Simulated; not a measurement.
# Cr2Ce2, PBEsol with spin-orbit coupling: a self-consistent calculation at fixed positions

Program: an electronic-structure code (development build), plane waves with its own PAW datasets. The cell is a known structure type with other elements put in, at an estimated volume. It was generated, and needn't be a real material.

## Input

Lengths are in Å, energies in eV and positions fractional. Keys for the starting density, mixing and convergence are left out.

```yaml
crystal:
  lattice:
    - [3.614128, 0.0, 0.0]
    - [0.0, 7.228256, 0.0]
    - [0.0, 0.0, 3.590831]
  atoms:
    - { symbol: Cr, position: [0.5, 0.25, 0.5], spin: 2.99, spin_axis: [0.0, 0.0, 1.0] }
    - { symbol: Ce, position: [0.0, 0.0, 0.0] }
    - { symbol: Cr, position: [0.5, 0.75, 0.5], spin: 2.99, spin_axis: [1.0, 0.0, 0.0] }
    - { symbol: Ce, position: [0.0, 0.5, 0.0] }
kpoints:
  mp_grid: { grid: [5, 3, 5], shift: [0.5, 0.5, 0.0] }
magnetization:
  noncollinear: true
  spin_orbit: true
scf:
  occupations: { method: fermi_dirac, width: 0.0625 }
hamiltonian:
  pseudopotentials: { kind: paw_fr }
  xc: pbesol
basis:
  ecutwfc: 420
```

## Result

The moments were held by a constraint that the input above leaves out: spin_locking {"lock_directions": true}.

- Free energy: -19677.0654 eV per cell, -4919.2663 eV per atom (its zero depends on the PAW datasets)
- Energy extrapolated to zero smearing: -19676.9901 eV per cell
- Valence electrons: 52
- k-points at the start of the run: 26
- Spin: spinor wavefunctions
- Total spin moment of the cell: about (2.4, 0.0, 2.4) μB

Electrons near each atom are the smooth valence density's integral over a sphere (radii in Å: Cr 1.40, Ce 1.40). The spheres may overlap, only waves up to 11 Å⁻¹ are summed, and the values aren't ionic charges. The spin moments are the program's own, under a smooth weight round each atom that overlaps its neighbours', so an atom can show some of a neighbour's spin and they needn't add up to the total.

| Atom | Electrons | Spin moment (x, y, z), μB |
|---|---|---|
| Cr 1 | 13.06 | 0.01, 0.00, 2.75 |
| Ce 2 | 9.42 | -0.28, 0.00, -0.28 |
| Cr 3 | 13.06 | 2.75, 0.00, 0.01 |
| Ce 4 | 9.42 | -0.28, 0.00, -0.28 |

Long-wave Fourier components of the smooth valence density, as its integral over the cell times exp(-iG·r), in electrons:

| h k l | d, Å | Re | Im |
|---|---|---|---|
| 0 2 0 | 3.614 | -8.96 | 0.00 |
| 1 0 0 | 3.614 | -8.92 | 0.00 |
| 0 0 1 | 3.591 | -8.98 | 0.00 |
| 1 2 0 | 2.556 | 23.2 | 0.00 |
| 1 -2 0 | 2.556 | 23.2 | 0.00 |
| 0 2 1 | 2.547 | 23.1 | 0.00 |
| 0 2 -1 | 2.547 | 23.1 | 0.00 |
| 1 0 1 | 2.547 | 23.0 | 0.00 |
| 1 0 -1 | 2.547 | 23.0 | 0.00 |
| 1 2 1 | 2.082 | -10.1 | 0.00 |
| 1 2 -1 | 2.082 | -10.1 | 0.00 |
| 1 -2 1 | 2.082 | -10.1 | 0.00 |
| 1 -2 -1 | 2.082 | -10.1 | 0.00 |
| 0 4 0 | 1.807 | 13.6 | 0.00 |

An open f shell has many self-consistent states, and a run often ends in a higher one.
